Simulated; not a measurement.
# Si2N, PBE: a self-consistent calculation at fixed positions

Program: an electronic-structure code (development build), plane waves with its own PAW datasets. The cell is a known structure type with other elements put in, at an estimated volume. It was generated, and needn't be a real material.

## Input

Lengths are in Å, energies in eV and positions fractional. Keys for the starting density, mixing and convergence are left out.

```yaml
crystal:
  lattice:
    - [3.398673, 0.0, 0.0]
    - [-1.699337, 2.943338, 0.0]
    - [0.0, 0.0, 3.588575]
  atoms:
    - { symbol: Si, position: [0.3333, 0.6667, 0.5] }
    - { symbol: Si, position: [0.6666, 0.3333, 0.5] }
    - { symbol: "N", position: [0.0, 0.0, 0.0] }
kpoints:
  mp_grid: { grid: [6, 6, 5], shift: [0.0, 0.0, 0.5] }
magnetization:
  spin_polarized: false
scf:
  occupations: { method: fermi_dirac }
  lower_state_search: "off"
hamiltonian:
  pseudopotentials: { kind: paw }
  xc: pbe
basis:
  ecutwfc: 420
```

## Result

- Free energy: -1648.3399 eV per cell, -549.4466 eV per atom (its zero depends on the PAW datasets)
- Energy extrapolated to zero smearing: -1648.3066 eV per cell
- Valence electrons: 13
- k-points at the start of the run: 39
- Spin: not polarised

Electrons near each atom are the smooth valence density's integral over a sphere (radii in Å: Si 1.40, N 1.02). The spheres may overlap, only waves up to 11 Å⁻¹ are summed, and the values aren't ionic charges.

| Atom | Electrons |
|---|---|
| Si 1 | 4.39 |
| Si 2 | 4.39 |
| N 3 | 4.42 |

Long-wave Fourier components of the smooth valence density, as its integral over the cell times exp(-iG·r), in electrons:

| h k l | d, Å | Re | Im |
|---|---|---|---|
| 0 0 1 | 3.589 | 0.38 | 0.00 |
| 0 1 0 | 2.943 | 2.24 | 0.00 |
| 1 0 0 | 2.943 | 2.24 | 0.00 |
| 1 -1 0 | 2.943 | 2.24 | 0.00 |
| 0 1 1 | 2.276 | 2.85 | 0.00 |
| 0 1 -1 | 2.276 | 2.85 | 0.00 |
| 1 0 1 | 2.276 | 2.85 | 0.00 |
| 1 0 -1 | 2.276 | 2.85 | 0.00 |
| 1 -1 1 | 2.276 | 2.85 | 0.00 |
| 1 -1 -1 | 2.276 | 2.85 | 0.00 |
| 0 0 2 | 1.794 | 1.92 | 0.00 |
| 1 1 0 | 1.699 | 0.81 | 0.00 |
| 1 -2 0 | 1.699 | 0.81 | 0.00 |
| 2 -1 0 | 1.699 | 0.81 | 0.00 |

This state isn't known to be the ground state.
